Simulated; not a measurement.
# Rb, PBE: a self-consistent calculation at fixed positions

Program: an electronic-structure code (development build), plane waves with its own PAW datasets. The system is an isolated atom, molecule or cluster in a periodic box.

## Input

Lengths are in Å, energies in eV and positions fractional. Keys for the starting density, mixing and convergence are left out.

```yaml
crystal:
  lattice:
    - [9.509784, 0.0, 0.0]
    - [0.0, 9.509784, 0.0]
    - [0.0, 0.0, 9.509784]
  atoms:
    - { symbol: Rb, position: [0.5, 0.5, 0.5], spin: 1.0 }
kpoints:
  mp_grid: { grid: [1, 1, 1], shift: [0.0, 0.0, 0.0] }
magnetization:
  spin_polarized: true
scf:
  occupations: { method: gaussian, width: 0.1802 }
hamiltonian:
  pseudopotentials: { kind: paw }
  xc: pbe
basis:
  ecutwfc: 420
```

## Result

- Free energy: -3266.7106 eV per cell, -3266.7106 eV per atom (its zero depends on the PAW datasets)
- Energy extrapolated to zero smearing: -3266.7105 eV per cell
- Valence electrons: 9
- k-points at the start of the run: 1
- Spin: collinear
- Total spin moment of the cell: about 1.0 μB

Electrons near each atom are the smooth valence density's integral over a sphere (radii in Å: Rb 1.40). The spheres may overlap, only waves up to 11 Å⁻¹ are summed, and the values aren't ionic charges. The spin moments are the program's own, from other spheres that don't overlap.

| Atom | Electrons | Spin moment, μB |
|---|---|---|
| Rb 1 | 7.42 | 0.87 |

Long-wave Fourier components of the smooth valence density, as its integral over the cell times exp(-iG·r), in electrons:

| h k l | d, Å | Re | Im |
|---|---|---|---|
| 0 0 1 | 9.510 | -7.98 | 0.00 |
| 0 1 0 | 9.510 | -7.98 | 0.00 |
| 1 0 0 | 9.510 | -7.98 | 0.00 |
| 0 1 1 | 6.724 | 7.26 | 0.00 |
| 0 1 -1 | 6.724 | 7.26 | 0.00 |
| 1 0 1 | 6.724 | 7.26 | 0.00 |
| 1 0 -1 | 6.724 | 7.26 | 0.00 |
| 1 1 0 | 6.724 | 7.26 | 0.00 |
| 1 -1 0 | 6.724 | 7.26 | 0.00 |
| 1 1 1 | 5.490 | -6.69 | 0.00 |
| 1 1 -1 | 5.490 | -6.69 | 0.00 |
| 1 -1 1 | 5.490 | -6.69 | 0.00 |
| 1 -1 -1 | 5.490 | -6.69 | 0.00 |
| 0 0 2 | 4.755 | 6.23 | 0.00 |

This state isn't known to be the ground state.
